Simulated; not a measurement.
# HfSnAg2S4, PBE: a self-consistent calculation at fixed positions

Program: an electronic-structure code (development build), plane waves with its own PAW datasets. The cell is a known structure type with other elements put in, at an estimated volume. It was generated, and needn't be a real material.

## Input

Lengths are in Å, energies in eV and positions fractional. Keys for the starting density, mixing and convergence are left out.

```yaml
crystal:
  lattice:
    - [0.0, 5.801185, 0.0]
    - [5.801185, 0.0, 0.0]
    - [2.900592, 2.900592, -5.538414]
  atoms:
    - { symbol: Hf, position: [0.0, 0.0, 0.0] }
    - { symbol: Sn, position: [0.5, 0.5, 0.0] }
    - { symbol: Ag, position: [0.25, 0.75, 0.5] }
    - { symbol: Ag, position: [0.75, 0.25, 0.5] }
    - { symbol: S, position: [0.377, 0.377, 0.736] }
    - { symbol: S, position: [0.623, 0.113, 0.264] }
    - { symbol: S, position: [0.887, 0.887, 0.736] }
    - { symbol: S, position: [0.113, 0.623, 0.264] }
kpoints:
  mp_grid: { grid: [4, 4, 3], shift: [0.5, 0.5, 0.5] }
magnetization:
  spin_polarized: false
scf:
  occupations: { method: fermi_dirac }
  lower_state_search: "off"
hamiltonian:
  pseudopotentials: { kind: paw }
  xc: pbe
basis:
  ecutwfc: 420
```

## Result

- Free energy: -40538.6322 eV per cell, -5067.3290 eV per atom (its zero depends on the PAW datasets)
- Energy extrapolated to zero smearing: -40538.6222 eV per cell
- Valence electrons: 102
- k-points at the start of the run: 16
- Spin: not polarised

Electrons near each atom are the smooth valence density's integral over a sphere (radii in Å: Hf 1.40, Sn 1.40, Ag 1.40, S 1.32). The spheres may overlap, only waves up to 11 Å⁻¹ are summed, and the values aren't ionic charges.

| Atom | Electrons |
|---|---|
| Hf 1 | 23.95 |
| Sn 2 | 12.28 |
| Ag 3 | 18.22 |
| Ag 4 | 18.22 |
| S 5 | 5.50 |
| S 6 | 5.50 |
| S 7 | 5.50 |
| S 8 | 5.50 |

Long-wave Fourier components of the smooth valence density, as its integral over the cell times exp(-iG·r), in electrons:

| h k l | d, Å | Re | Im |
|---|---|---|---|
| 0 0 1 | 5.538 | -0.91 | 0.00 |
| 0 1 0 | 5.139 | 11.3 | 0.00 |
| 1 0 0 | 5.139 | 11.3 | 0.00 |
| 0 1 1 | 5.139 | 11.3 | 0.00 |
| 1 0 1 | 5.139 | 11.3 | 0.00 |
| 1 -1 0 | 4.102 | 0.39 | 0.00 |
| 1 1 1 | 4.102 | 0.39 | 0.00 |
| 1 1 0 | 3.296 | 53.9 | 12.3 |
| 1 -1 1 | 3.296 | 53.9 | 12.3 |
| 1 -1 -1 | 3.296 | 53.9 | -12.3 |
| 1 1 2 | 3.296 | 53.9 | -12.3 |
| 0 1 -1 | 3.115 | 9.00 | 0.00 |
| 1 0 -1 | 3.115 | 9.00 | 0.00 |
| 0 1 2 | 3.115 | 9.00 | 0.00 |

This state isn't known to be the ground state.
